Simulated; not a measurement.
# O4Ta4N4, r2SCAN: a self-consistent calculation at fixed positions

Program: an electronic-structure code (development build), plane waves with its own PAW datasets. The cell is strained, with displaced atoms. It was generated, and needn't be a real material.

## Input

Lengths are in Å, energies in eV and positions fractional. Keys for the starting density, mixing and convergence are left out.

```yaml
crystal:
  lattice:
    - [5.083082, 0.146704, 0.082157]
    - [0.148741, 5.247438, -0.086903]
    - [-0.796523, -0.113643, 5.315576]
  atoms:
    - { symbol: O, position: [0.049602, 0.326965, 0.354666] }
    - { symbol: O, position: [0.925183, 0.823581, 0.156379] }
    - { symbol: O, position: [0.946465, 0.659417, 0.663381] }
    - { symbol: O, position: [0.057445, 0.164756, 0.847101] }
    - { symbol: Ta, position: [0.294663, 0.039121, 0.209249] }
    - { symbol: Ta, position: [0.711007, 0.545782, 0.28582] }
    - { symbol: Ta, position: [0.703088, 0.963207, 0.778732] }
    - { symbol: Ta, position: [0.281012, 0.460968, 0.709137] }
    - { symbol: "N", position: [0.448607, 0.751858, 0.479693] }
    - { symbol: "N", position: [0.562131, 0.243474, 0.016495] }
    - { symbol: "N", position: [0.5594, 0.252711, 0.51823] }
    - { symbol: "N", position: [0.439136, 0.757651, 0.983466] }
kpoints:
  mp_grid: { grid: [4, 4, 4], shift: [0.0, 0.5, 0.0] }
magnetization:
  spin_polarized: false
scf:
  occupations: { method: gaussian, width: 0.0118 }
  lower_state_search: "off"
hamiltonian:
  pseudopotentials: { kind: paw }
  xc: r2scan
basis:
  ecutwfc: 500
```

## Result

- Free energy: -43604.4766 eV per cell, -3633.7064 eV per atom (its zero depends on the PAW datasets)
- Energy extrapolated to zero smearing: -43604.4766 eV per cell
- Valence electrons: 96
- k-points at the start of the run: 32
- Spin: not polarised

Electrons near each atom are the smooth valence density's integral over a sphere (radii in Å: O 0.95, Ta 1.40, N 1.02). The spheres may overlap, only waves up to 11 Å⁻¹ are summed, and the values aren't ionic charges.

| Atom | Electrons |
|---|---|
| O 1 | 5.80 |
| O 2 | 5.71 |
| O 3 | 5.82 |
| O 4 | 5.71 |
| Ta 5 | 11.19 |
| Ta 6 | 11.31 |
| Ta 7 | 11.24 |
| Ta 8 | 11.27 |
| N 9 | 5.04 |
| N 10 | 5.01 |
| N 11 | 5.01 |
| N 12 | 5.04 |

Long-wave Fourier components of the smooth valence density, as its integral over the cell times exp(-iG·r), in electrons:

| h k l | d, Å | Re | Im |
|---|---|---|---|
| 0 0 1 | 5.325 | -0.41 | 0.30 |
| 0 1 0 | 5.239 | 0.29 | 0.21 |
| 1 0 0 | 5.034 | -5.99 | 0.79 |
| 1 0 -1 | 3.923 | -1.17 | -0.86 |
| 0 1 -1 | 3.801 | 12.3 | 0.51 |
| 1 1 0 | 3.728 | -9.82 | -0.48 |
| 0 1 1 | 3.672 | 13.5 | 0.28 |
| 1 -1 0 | 3.539 | 6.06 | 0.54 |
| 1 0 1 | 3.441 | 0.64 | 0.55 |
| 1 1 -1 | 3.244 | 25.6 | -0.24 |
| 1 -1 -1 | 3.046 | 23.7 | 0.06 |
| 1 1 1 | 2.893 | -17.0 | 0.05 |
| 1 -1 1 | 2.859 | -16.5 | -2.09 |
| 0 0 2 | 2.663 | -13.6 | -0.57 |

This state isn't known to be the ground state.
